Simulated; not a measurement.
# SrZn, a composed functional: a self-consistent calculation at fixed positions

Program: an electronic-structure code (development build), plane waves with its own PAW datasets. The cell is a known structure type with other elements put in, at an estimated volume. It was generated, and needn't be a real material.

## Input

Lengths are in Å, energies in eV and positions fractional. Keys for the starting density, mixing and convergence are left out.

```yaml
crystal:
  lattice:
    - [3.89759, 0.0, 0.0]
    - [0.0, 3.89759, 0.0]
    - [0.0, 0.0, 3.89759]
  atoms:
    - { symbol: Sr, position: [0.5, 0.5, 0.5] }
    - { symbol: Zn, position: [0.0, 0.0, 0.0] }
kpoints:
  mp_grid: { grid: [5, 5, 5], shift: [0.5, 0.5, 0.5] }
magnetization:
  spin_polarized: false
scf:
  occupations: { method: fermi_dirac }
  lower_state_search: "off"
hamiltonian:
  pseudopotentials: { kind: paw }
  xc: { exchange: r2scan, correlation: pbesol }
basis:
  ecutwfc: 500
```

## Result

- Free energy: -6892.5931 eV per cell, -3446.2965 eV per atom (its zero depends on the PAW datasets)
- Energy extrapolated to zero smearing: -6892.5597 eV per cell
- Valence electrons: 22
- k-points at the start of the run: 10
- Spin: not polarised

Electrons near each atom are the smooth valence density's integral over a sphere (radii in Å: Sr 1.40, Zn 1.40). The spheres may overlap, only waves up to 11 Å⁻¹ are summed, and the values aren't ionic charges.

| Atom | Electrons |
|---|---|
| Sr 1 | 8.01 |
| Zn 2 | 11.09 |

Long-wave Fourier components of the smooth valence density, as the integral over the cell of the density times exp(-iG·r), in electrons:

| h k l | d, Å | Re | Im |
|---|---|---|---|
| 0 0 1 | 3.898 | 3.67 | 0.00 |
| 0 1 0 | 3.898 | 3.67 | 0.00 |
| 1 0 0 | 3.898 | 3.67 | 0.00 |
| 0 1 1 | 2.756 | 12.1 | 0.00 |
| 0 1 -1 | 2.756 | 12.1 | 0.00 |
| 1 0 1 | 2.756 | 12.1 | 0.00 |
| 1 0 -1 | 2.756 | 12.1 | 0.00 |
| 1 1 0 | 2.756 | 12.1 | 0.00 |
| 1 -1 0 | 2.756 | 12.1 | 0.00 |
| 1 1 1 | 2.250 | 3.86 | 0.00 |
| 1 1 -1 | 2.250 | 3.86 | 0.00 |
| 1 -1 1 | 2.250 | 3.86 | 0.00 |
| 1 -1 -1 | 2.250 | 3.86 | 0.00 |
| 0 0 2 | 1.949 | 8.44 | 0.00 |

This state isn't known to be the ground state.
